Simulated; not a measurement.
# SnS4Cu2Zn, PBE: a self-consistent calculation at fixed positions

Program: an electronic-structure code (development build), plane waves with its own PAW datasets. The cell is a known structure type with other elements put in, then strained and with its atoms displaced. It was generated, and needn't be a real material.

## Input

Lengths are in Å, energies in eV and positions fractional. Keys for the starting density, mixing and convergence are left out.

```yaml
crystal:
  lattice:
    - [-0.03267, 5.258347, -0.083924]
    - [5.313486, -0.03267, -0.024078]
    - [2.664404, 2.696477, -5.269702]
  atoms:
    - { symbol: Sn, position: [0.496069, 0.471297, 0.991774] }
    - { symbol: S, position: [0.620909, 0.694258, 0.203741] }
    - { symbol: S, position: [0.294833, 0.830972, 0.734048] }
    - { symbol: S, position: [0.087056, 0.10451, 0.236989] }
    - { symbol: S, position: [0.948151, 0.443701, 0.621098] }
    - { symbol: Cu, position: [0.770845, 0.205883, 0.503928], spin: 1.0 }
    - { symbol: Cu, position: [0.207849, 0.762198, 0.509932], spin: 1.0 }
    - { symbol: Zn, position: [0.981731, 0.919475, 0.982263] }
kpoints:
  mp_grid: { grid: [4, 4, 4], shift: [0.5, 0.0, 0.0] }
magnetization:
  spin_polarized: true
scf:
  occupations: { method: fermi_dirac }
hamiltonian:
  pseudopotentials: { kind: paw }
  xc: pbe
basis:
  ecutwfc: 420
```

## Result

- Free energy: -26199.2292 eV per cell, -3274.9037 eV per atom (its zero depends on the PAW datasets)
- Energy extrapolated to zero smearing: -26199.2214 eV per cell
- Valence electrons: 88
- k-points at the start of the run: 32
- Spin: collinear, with every site's spin moment under 0.01 μB

Electrons near each atom are the smooth valence density's integral over a sphere (radii in Å: Sn 1.40, S 1.32, Cu 1.40, Zn 1.40). The spheres may overlap, only waves up to 11 Å⁻¹ are summed, and the values aren't ionic charges.

| Atom | Electrons |
|---|---|
| Sn 1 | 12.33 |
| S 2 | 5.88 |
| S 3 | 6.16 |
| S 4 | 5.66 |
| S 5 | 6.04 |
| Cu 6 | 18.86 |
| Cu 7 | 20.05 |
| Zn 8 | 12.42 |

Long-wave Fourier components of the smooth valence density, as its integral over the cell times exp(-iG·r), in electrons:

| h k l | d, Å | Re | Im |
|---|---|---|---|
| 0 0 1 | 5.213 | -14.9 | 2.08 |
| 1 0 1 | 4.755 | -6.53 | 2.34 |
| 0 1 1 | 4.752 | -7.63 | 2.01 |
| 0 1 0 | 4.716 | 4.11 | 7.24 |
| 1 0 0 | 4.634 | 9.34 | -0.64 |
| 1 -1 0 | 3.760 | -11.8 | -2.79 |
| 1 1 1 | 3.713 | -16.3 | 6.08 |
| 1 -1 1 | 3.074 | 49.0 | -14.6 |
| 1 1 2 | 3.067 | 36.8 | 20.0 |
| 1 -1 -1 | 3.026 | 43.5 | 4.42 |
| 1 1 0 | 2.984 | 42.9 | 2.85 |
| 1 0 2 | 2.943 | 5.81 | 2.39 |
| 0 1 2 | 2.921 | 2.82 | 3.00 |
| 0 1 -1 | 2.896 | -2.30 | 4.07 |

This state isn't known to be the ground state.
